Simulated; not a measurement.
# Pr4Co2Si4, a composed functional: a self-consistent calculation at fixed positions

Program: an electronic-structure code (development build), plane waves with its own PAW datasets. The cell is a known structure type with other elements put in, then strained and with its atoms displaced. It was generated, and needn't be a real material.

## Input

Lengths are in Å, energies in eV and positions fractional. Keys for the starting density, mixing and convergence are left out.

```yaml
crystal:
  lattice:
    - [0.04061, 4.320215, -0.037171]
    - [5.246604, -2.109345, 0.036595]
    - [-0.423374, 2.234493, -8.896609]
  atoms:
    - { symbol: Pr, position: [0.041162, 0.700881, 0.666164] }
    - { symbol: Pr, position: [0.96479, 0.346103, 0.3273] }
    - { symbol: Co, position: [0.285763, 0.936575, 0.39688] }
    - { symbol: Co, position: [0.678888, 0.064367, 0.632487] }
    - { symbol: Si, position: [0.496716, 0.849358, 0.874983] }
    - { symbol: Si, position: [0.507499, 0.190724, 0.132759] }
    - { symbol: Si, position: [0.404389, 0.281016, 0.534964] }
    - { symbol: Si, position: [0.613086, 0.745334, 0.420973] }
    - { symbol: Pr, position: [0.154077, 0.278041, 0.903537] }
    - { symbol: Pr, position: [0.768385, 0.715683, 0.107379] }
kpoints:
  mp_grid: { grid: [5, 4, 2], shift: [0.0, 0.0, 0.5] }
magnetization:
  spin_polarized: false
scf:
  occupations: { method: fermi_dirac }
  lower_state_search: standard
hamiltonian:
  pseudopotentials: { kind: paw }
  xc: { exchange: r2scan, correlation: pbe }
basis:
  ecutwfc: 500
```

## Result

- Free energy: -40608.4265 eV per cell, -4060.8427 eV per atom (its zero depends on the PAW datasets)
- Energy extrapolated to zero smearing: -40607.8975 eV per cell
- Valence electrons: 102
- k-points at the start of the run: 20
- Spin: not polarised

Electrons near each atom are the smooth valence density's integral over a sphere (radii in Å: Pr 1.40, Co 1.39, Si 1.40). The spheres may overlap, only waves up to 11 Å⁻¹ are summed, and the values aren't ionic charges.

| Atom | Electrons |
|---|---|
| Pr 1 | 10.50 |
| Pr 2 | 10.57 |
| Co 3 | 17.04 |
| Co 4 | 16.68 |
| Si 5 | 3.43 |
| Si 6 | 3.43 |
| Si 7 | 3.68 |
| Si 8 | 3.72 |
| Pr 9 | 10.42 |
| Pr 10 | 10.49 |

Long-wave Fourier components of the smooth valence density, as its integral over the cell times exp(-iG·r), in electrons:

| h k l | d, Å | Re | Im |
|---|---|---|---|
| 0 0 1 | 8.875 | -18.4 | 0.31 |
| 0 1 0 | 5.259 | 18.2 | 0.78 |
| 0 1 -1 | 4.634 | -20.1 | -6.46 |
| 0 0 2 | 4.438 | 1.53 | -0.22 |
| 0 1 1 | 4.421 | -13.9 | 2.67 |
| 1 0 0 | 3.928 | 3.58 | 0.27 |
| 1 0 1 | 3.921 | -1.41 | 2.91 |
| 1 -1 1 | 3.902 | 14.9 | 2.71 |
| 1 -1 0 | 3.842 | -15.3 | -0.74 |
| 0 1 -2 | 3.485 | -3.24 | 1.57 |
| 1 -1 2 | 3.352 | 8.34 | -2.61 |
| 1 0 -1 | 3.334 | 10.2 | 3.85 |
| 1 0 2 | 3.321 | 25.1 | -0.50 |
| 0 1 2 | 3.305 | 10.9 | -0.33 |

This state isn't known to be the ground state.
